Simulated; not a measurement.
# Pt3Er3In3, a composed functional: a self-consistent calculation at fixed positions

Program: an electronic-structure code (development build), plane waves with its own PAW datasets. The cell is strained, with displaced atoms. It was generated, and needn't be a real material.

## Input

Lengths are in Å, energies in eV and positions fractional. Keys for the starting density, mixing and convergence are left out.

```yaml
crystal:
  lattice:
    - [7.315481, -0.004733, 0.01566]
    - [-3.661839, 6.29659, 0.008576]
    - [0.007841, 0.009486, 3.636329]
  atoms:
    - { symbol: Pt, position: [0.372716, 0.67583, 0.065439] }
    - { symbol: Pt, position: [0.670133, 0.351504, 0.951565] }
    - { symbol: Er, position: [0.566773, 0.977092, 0.519178] }
    - { symbol: Er, position: [0.397686, 0.389382, 0.524444] }
    - { symbol: Er, position: [0.036047, 0.638658, 0.530755] }
    - { symbol: Pt, position: [0.012361, 0.02943, 0.522497] }
    - { symbol: In, position: [0.260567, 0.01991, 0.944186] }
    - { symbol: In, position: [0.759578, 0.739611, 0.985381] }
    - { symbol: In, position: [0.046758, 0.238806, 0.038871] }
kpoints:
  mp_grid: { grid: [3, 3, 5], shift: [0.0, 0.5, 0.0] }
magnetization:
  spin_polarized: false
scf:
  occupations: { method: fermi_dirac }
  lower_state_search: "off"
hamiltonian:
  pseudopotentials: { kind: paw }
  xc: { exchange: { rpbe: 0.64, rpw86: 0.36 }, correlation: vwn5 }
basis:
  ecutwfc: 420
```

## Result

- Free energy: -91578.7561 eV per cell, -10175.4173 eV per atom (its zero depends on the PAW datasets)
- Energy extrapolated to zero smearing: -91577.9915 eV per cell
- Valence electrons: 159
- k-points at the start of the run: 23
- Spin: not polarised

Electrons near each atom are the smooth valence density's integral over a sphere (radii in Å: Pt 1.40, Er 1.40, In 1.40). The spheres may overlap, only waves up to 11 Å⁻¹ are summed, and the values aren't ionic charges.

| Atom | Electrons |
|---|---|
| Pt 1 | 17.35 |
| Pt 2 | 17.23 |
| Er 3 | 20.33 |
| Er 4 | 20.46 |
| Er 5 | 20.22 |
| Pt 6 | 17.83 |
| In 7 | 12.07 |
| In 8 | 11.92 |
| In 9 | 12.27 |

Long-wave Fourier components of the smooth valence density, as its integral over the cell times exp(-iG·r), in electrons:

| h k l | d, Å | Re | Im |
|---|---|---|---|
| 1 -1 0 | 6.329 | 7.13 | -2.21 |
| 1 0 0 | 6.321 | -6.76 | -10.2 |
| 0 1 0 | 6.294 | 1.92 | 2.35 |
| 2 -1 0 | 3.658 | 15.9 | -17.7 |
| 1 -2 0 | 3.642 | 5.71 | 29.0 |
| 1 1 0 | 3.638 | 5.25 | 8.64 |
| 0 0 1 | 3.636 | -11.5 | 9.87 |
| 2 -2 0 | 3.164 | 14.3 | 5.79 |
| 2 0 0 | 3.161 | 23.6 | -5.72 |
| 1 0 1 | 3.161 | -8.90 | 7.85 |
| 0 1 1 | 3.156 | -5.01 | 0.40 |
| 1 -1 1 | 3.154 | 14.1 | -0.48 |
| 1 -1 -1 | 3.151 | -11.6 | -1.13 |
| 0 2 0 | 3.147 | 6.97 | -2.15 |

This state isn't known to be the ground state.
